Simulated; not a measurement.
# F6CrK, a composed functional: a self-consistent calculation at fixed positions

Program: an electronic-structure code (development build), plane waves with its own PAW datasets. The cell is a known structure type with other elements put in, then strained and with its atoms displaced. It was generated, and needn't be a real material.

## Input

Lengths are in Å, energies in eV and positions fractional. Keys for the starting density, mixing and convergence are left out.

```yaml
crystal:
  lattice:
    - [3.723702, 2.073121, 2.402601]
    - [-3.673996, 2.053775, 2.343863]
    - [0.008098, -4.218886, 2.454186]
  atoms:
    - { symbol: F, position: [0.284437, 0.277851, 0.920734] }
    - { symbol: F, position: [0.888477, 0.292962, 0.27045] }
    - { symbol: F, position: [0.241721, 0.925561, 0.282959] }
    - { symbol: F, position: [0.738508, 0.738702, 0.1146] }
    - { symbol: F, position: [0.119714, 0.720854, 0.69947] }
    - { symbol: F, position: [0.714949, 0.077919, 0.729613] }
    - { symbol: Cr, position: [0.018557, 0.017271, 0.972793] }
    - { symbol: K, position: [0.488748, 0.476346, 0.479993] }
kpoints:
  mp_grid: { grid: [4, 4, 4], shift: [0.0, 0.0, 0.0] }
magnetization:
  spin_polarized: false
scf:
  occupations: { method: gaussian, width: 0.1087 }
  lower_state_search: "off"
hamiltonian:
  pseudopotentials: { kind: paw }
  xc: { exchange: r2scan, correlation: pbe }
basis:
  ecutwfc: 500
```

## Result

- Free energy: -9784.4844 eV per cell, -1223.0605 eV per atom (its zero depends on the PAW datasets)
- Energy extrapolated to zero smearing: -9784.4456 eV per cell
- Valence electrons: 65
- k-points at the start of the run: 36
- Spin: not polarised

Electrons near each atom are the smooth valence density's integral over a sphere (radii in Å: F 0.96, Cr 1.40, K 1.40). The spheres may overlap, only waves up to 11 Å⁻¹ are summed, and the values aren't ionic charges.

| Atom | Electrons |
|---|---|
| F 1 | 6.71 |
| F 2 | 6.63 |
| F 3 | 6.66 |
| F 4 | 6.63 |
| F 5 | 6.63 |
| F 6 | 6.66 |
| Cr 7 | 14.21 |
| K 8 | 7.85 |

Long-wave Fourier components of the smooth valence density, as its integral over the cell times exp(-iG·r), in electrons:

| h k l | d, Å | Re | Im |
|---|---|---|---|
| 0 0 1 | 4.794 | 9.72 | -0.43 |
| 1 0 0 | 4.780 | 11.0 | -1.94 |
| 0 1 0 | 4.703 | 11.3 | -2.05 |
| 1 -1 0 | 3.699 | 11.8 | -1.87 |
| 1 0 -1 | 3.653 | 9.39 | -0.16 |
| 0 1 -1 | 3.635 | 12.3 | -4.84 |
| 1 0 1 | 3.169 | 14.0 | -0.03 |
| 0 1 1 | 3.135 | 12.7 | 0.51 |
| 1 1 0 | 3.089 | 12.9 | 0.52 |
| 1 -1 1 | 2.937 | 12.6 | 0.04 |
| 1 -1 -1 | 2.919 | 18.0 | 2.38 |
| 1 1 -1 | 2.852 | 13.1 | -3.65 |
| 1 1 1 | 2.399 | -22.9 | -0.73 |
| 0 0 2 | 2.397 | -3.02 | 1.94 |

This state isn't known to be the ground state.
